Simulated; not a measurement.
# Co2Cl4, r2SCAN: a self-consistent calculation at fixed positions

Program: an electronic-structure code (development build), plane waves with its own PAW datasets. The cell is a known structure type with other elements put in, at an estimated volume. It was generated, and needn't be a real material.

## Input

Lengths are in Å, energies in eV and positions fractional. Keys for the starting density, mixing and convergence are left out.

```yaml
crystal:
  lattice:
    - [5.67241706, 0.0, 0.0]
    - [0.0, 5.67241706, 0.0]
    - [0.0, 0.0, 3.72877287]
  atoms:
    - { symbol: Co, position: [0.0, 0.0, 0.0], spin: 3.0 }
    - { symbol: Co, position: [0.5, 0.5, 0.5], spin: -3.0 }
    - { symbol: Cl, position: [0.304, 0.304, 0.0] }
    - { symbol: Cl, position: [0.696, 0.696, 0.0] }
    - { symbol: Cl, position: [0.804, 0.196, 0.5] }
    - { symbol: Cl, position: [0.196, 0.804, 0.5] }
kpoints:
  mp_grid: { grid: [3, 3, 5], shift: [0.0, 0.0, 0.0] }
magnetization:
  spin_polarized: true
scf:
  occupations: { method: fermi_dirac }
hamiltonian:
  pseudopotentials: { kind: paw }
  xc: r2scan
basis:
  ecutwfc: 500
```

## Result

- Free energy: -14603.0582 eV per cell, -2433.8430 eV per atom (its zero depends on the PAW datasets)
- Energy extrapolated to zero smearing: -14603.0578 eV per cell
- Valence electrons: 62
- k-points at the start of the run: 12
- Spin: collinear
- Total spin moment of the cell: about 0.0 μB

Electrons near each atom are the smooth valence density's integral over a sphere (radii in Å: Co 1.39, Cl 1.28). The spheres may overlap, only waves up to 11 Å⁻¹ are summed, and the values aren't ionic charges. The spin moments are the program's own, from other spheres that don't overlap.

| Atom | Electrons | Spin moment, μB |
|---|---|---|
| Co 1 | 16.06 | 2.57 |
| Co 2 | 16.06 | -2.57 |
| Cl 3 | 6.29 | -0.03 |
| Cl 4 | 6.29 | -0.03 |
| Cl 5 | 6.29 | 0.03 |
| Cl 6 | 6.29 | 0.03 |

Long-wave Fourier components of the smooth valence density, as its integral over the cell times exp(-iG·r), in electrons:

| h k l | d, Å | Re | Im |
|---|---|---|---|
| 1 1 0 | 4.011 | 29.9 | 0.00 |
| 1 -1 0 | 4.011 | 29.9 | 0.00 |
| 0 1 1 | 3.116 | 20.3 | 0.00 |
| 0 1 -1 | 3.116 | 20.3 | 0.00 |
| 1 0 1 | 3.116 | 20.3 | 0.00 |
| 1 0 -1 | 3.116 | 20.3 | 0.00 |
| 0 2 0 | 2.836 | 14.2 | 0.00 |
| 2 0 0 | 2.836 | 14.2 | 0.00 |
| 1 1 1 | 2.731 | -10.7 | 0.00 |
| 1 1 -1 | 2.731 | -10.7 | 0.00 |
| 1 -1 1 | 2.731 | 10.7 | 0.00 |
| 1 -1 -1 | 2.731 | 10.7 | 0.00 |
| 1 2 0 | 2.537 | 6.28 | 0.00 |
| 1 -2 0 | 2.537 | -6.28 | 0.00 |

This state isn't known to be the ground state.
